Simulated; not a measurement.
# Sb4Pd2Nd2, r2SCAN: a self-consistent calculation at fixed positions

Program: an electronic-structure code (development build), plane waves with its own PAW datasets. The cell is disordered. It was generated, and needn't be a real material.

## Input

Lengths are in Å, energies in eV and positions fractional. Keys for the starting density, mixing and convergence are left out.

```yaml
crystal:
  lattice:
    - [5.37087, -0.5619, 0.162357]
    - [-0.699537, 6.342866, -0.35419]
    - [-0.302867, -1.434555, 5.778198]
  atoms:
    - { symbol: Sb, position: [0.850317, 0.96884, 0.328933] }
    - { symbol: Sb, position: [0.880436, 0.535543, 0.344611] }
    - { symbol: Pd, position: [0.500305, 0.614112, 0.027626] }
    - { symbol: Pd, position: [0.511521, 0.05146, 0.922021] }
    - { symbol: Nd, position: [0.411506, 0.213096, 0.446021] }
    - { symbol: Nd, position: [0.955532, 0.393171, 0.813911] }
    - { symbol: Sb, position: [0.484036, 0.719341, 0.514652] }
    - { symbol: Sb, position: [0.001101, 0.897229, 0.884559] }
kpoints:
  mp_grid: { grid: [4, 3, 3], shift: [0.5, 0.0, 0.5] }
magnetization:
  spin_polarized: false
scf:
  occupations: { method: methfessel_paxton, width: 0.1871 }
hamiltonian:
  pseudopotentials: { kind: paw }
  xc: r2scan
basis:
  ecutwfc: 500
```

## Result

- Free energy: -54654.4028 eV per cell, -6831.8003 eV per atom (its zero depends on the PAW datasets)
- Energy extrapolated to zero smearing: -54654.3769 eV per cell
- Valence electrons: 124
- k-points at the start of the run: 18
- Spin: not polarised

Electrons near each atom are the smooth valence density's integral over a sphere (radii in Å: Sb 1.40, Pd 1.40, Nd 1.40). The spheres may overlap, only waves up to 11 Å⁻¹ are summed, and the values aren't ionic charges.

| Atom | Electrons |
|---|---|
| Sb 1 | 13.37 |
| Sb 2 | 13.28 |
| Pd 3 | 17.23 |
| Pd 4 | 17.28 |
| Nd 5 | 11.62 |
| Nd 6 | 11.59 |
| Sb 7 | 13.29 |
| Sb 8 | 13.21 |

Long-wave Fourier components of the smooth valence density, as its integral over the cell times exp(-iG·r), in electrons:

| h k l | d, Å | Re | Im |
|---|---|---|---|
| 0 1 0 | 5.970 | 4.75 | 13.2 |
| 0 0 1 | 5.700 | 7.41 | -0.85 |
| 1 0 0 | 5.268 | -13.5 | 15.5 |
| 0 1 -1 | 4.902 | 1.66 | -2.67 |
| 1 -1 0 | 4.473 | 3.19 | 3.22 |
| 1 0 -1 | 3.993 | -14.2 | -1.24 |
| 1 -1 1 | 3.845 | -2.25 | -11.5 |
| 1 0 1 | 3.755 | 4.86 | -1.24 |
| 0 1 1 | 3.626 | 9.98 | 8.70 |
| 1 1 0 | 3.576 | -5.72 | -3.97 |
| 1 1 -1 | 3.377 | 3.81 | 1.56 |
| 1 -1 -1 | 3.264 | -1.80 | 11.1 |
| 0 2 -1 | 3.035 | 28.7 | 3.51 |
| 0 2 0 | 2.985 | 17.1 | -10.5 |

This state isn't known to be the ground state.
